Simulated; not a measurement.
# GeCsI3, r2SCAN: a self-consistent calculation at fixed positions

Program: an electronic-structure code (development build), plane waves with its own PAW datasets. The cell is a known structure type with other elements put in, at an estimated volume, with no exact symmetry. It was generated, and needn't be a real material.

## Input

Lengths are in Å, energies in eV and positions fractional. Keys for the starting density, mixing and convergence are left out.

```yaml
crystal:
  lattice:
    - [6.11082792, 0.11586394, 0.04452903]
    - [0.11586394, 6.28271083, -0.05016817]
    - [0.04452903, -0.05016817, 6.14468572]
  atoms:
    - { symbol: Ge, position: [0.057154, 0.979082, 0.012289] }
    - { symbol: Cs, position: [0.496334, 0.529847, 0.482506] }
    - { symbol: I, position: [0.505372, 0.017372, 0.003245] }
    - { symbol: I, position: [0.000689, 0.587798, 0.025996] }
    - { symbol: I, position: [0.100503, 0.977964, 0.482945] }
kpoints:
  mp_grid: { grid: [3, 3, 3], shift: [0.0, 0.5, 0.0] }
magnetization:
  spin_polarized: false
scf:
  occupations: { method: fermi_dirac }
  lower_state_search: "off"
hamiltonian:
  pseudopotentials: { kind: paw }
  xc: r2scan
basis:
  ecutwfc: 500
```

## Result

- Free energy: -32577.1363 eV per cell, -6515.4273 eV per atom (its zero depends on the PAW datasets)
- Energy extrapolated to zero smearing: -32577.1363 eV per cell
- Valence electrons: 74
- k-points at the start of the run: 14
- Spin: not polarised

Electrons near each atom are the smooth valence density's integral over a sphere (radii in Å: Ge 1.40, Cs 1.40, I 1.40). The spheres may overlap, only waves up to 11 Å⁻¹ are summed, and the values aren't ionic charges.

| Atom | Electrons |
|---|---|
| Ge 1 | 12.63 |
| Cs 2 | 6.67 |
| I 3 | 15.10 |
| I 4 | 15.17 |
| I 5 | 15.10 |

Long-wave Fourier components of the smooth valence density, as its integral over the cell times exp(-iG·r), in electrons:

| h k l | d, Å | Re | Im |
|---|---|---|---|
| 0 1 0 | 6.279 | 22.8 | 11.1 |
| 0 0 1 | 6.144 | 20.5 | -5.96 |
| 1 0 0 | 6.107 | 17.0 | -12.8 |
| 1 1 0 | 4.462 | 3.54 | -0.81 |
| 0 1 -1 | 4.428 | 3.78 | 4.19 |
| 1 0 1 | 4.364 | 3.76 | 1.00 |
| 0 1 1 | 4.355 | 6.76 | 3.87 |
| 1 0 -1 | 4.299 | 6.02 | 7.37 |
| 1 -1 0 | 4.298 | 0.17 | -20.9 |
| 1 1 -1 | 3.612 | -25.6 | 12.0 |
| 1 1 1 | 3.609 | -25.1 | 11.0 |
| 1 -1 1 | 3.558 | -26.3 | -4.68 |
| 1 -1 -1 | 3.486 | -21.6 | -4.26 |
| 0 2 0 | 3.139 | 37.5 | -7.60 |

This state isn't known to be the ground state.
